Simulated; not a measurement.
# Bi4Cu4, a composed functional: a self-consistent calculation at fixed positions

Program: an electronic-structure code (development build), plane waves with its own PAW datasets. The cell matches entry 4002817 of the Crystallography Open Database, at 1.049 times its volume per atom.

## Input

Lengths are in Å, energies in eV and positions fractional. Keys for the starting density, mixing and convergence are left out.

```yaml
crystal:
  lattice:
    - [5.272372, 0.0, 0.0]
    - [0.0, 4.298776, 0.0]
    - [0.0, 0.0, 7.992962]
  atoms:
    - { symbol: Bi, position: [0.25, 0.5, 0.18132] }
    - { symbol: Bi, position: [0.75, 0.5, 0.81868] }
    - { symbol: Cu, position: [0.25, 0.0, 0.41838] }
    - { symbol: Cu, position: [0.75, 0.0, 0.58162] }
    - { symbol: Bi, position: [0.25, 0.0, 0.75927] }
    - { symbol: Bi, position: [0.75, 0.0, 0.24073] }
    - { symbol: Cu, position: [0.0, 0.5, 0.5] }
    - { symbol: Cu, position: [0.5, 0.5, 0.5] }
kpoints:
  mp_grid: { grid: [4, 4, 3], shift: [0.5, 0.5, 0.0] }
magnetization:
  spin_polarized: false
scf:
  occupations: { method: gaussian, width: 0.0555 }
  lower_state_search: "off"
hamiltonian:
  pseudopotentials: { kind: paw }
  xc: { exchange: { rpw86: 0.57, pbe: 0.43 }, correlation: pbe }
basis:
  ecutwfc: 420
```

## Result

- Free energy: -76346.0651 eV per cell, -9543.2581 eV per atom (its zero depends on the PAW datasets)
- Energy extrapolated to zero smearing: -76346.0637 eV per cell
- Valence electrons: 136
- k-points at the start of the run: 8
- Spin: not polarised

Electrons near each atom are the smooth valence density's integral over a sphere (radii in Å: Bi 1.40, Cu 1.40). The spheres may overlap, only waves up to 11 Å⁻¹ are summed, and the values aren't ionic charges.

| Atom | Electrons |
|---|---|
| Bi 1 | 12.77 |
| Bi 2 | 12.77 |
| Cu 3 | 18.59 |
| Cu 4 | 18.59 |
| Bi 5 | 12.75 |
| Bi 6 | 12.75 |
| Cu 7 | 18.55 |
| Cu 8 | 18.55 |

Long-wave Fourier components of the smooth valence density, as its integral over the cell times exp(-iG·r), in electrons:

| h k l | d, Å | Re | Im |
|---|---|---|---|
| 0 0 1 | 7.993 | -55.3 | 0.00 |
| 1 0 1 | 4.401 | -14.4 | 0.00 |
| 1 0 -1 | 4.401 | 14.4 | 0.00 |
| 0 1 0 | 4.299 | -0.03 | 0.00 |
| 0 0 2 | 3.997 | 15.9 | 0.00 |
| 0 1 1 | 3.786 | -2.91 | 0.00 |
| 0 1 -1 | 3.786 | -2.91 | 0.00 |
| 1 0 2 | 3.185 | 14.8 | 0.00 |
| 1 0 -2 | 3.185 | -14.8 | 0.00 |
| 1 1 1 | 3.075 | 16.3 | 0.00 |
| 1 1 -1 | 3.075 | -16.3 | 0.00 |
| 1 -1 1 | 3.075 | 16.3 | 0.00 |
| 1 -1 -1 | 3.075 | -16.3 | 0.00 |
| 0 1 2 | 2.927 | -19.1 | 0.00 |

This state isn't known to be the ground state.
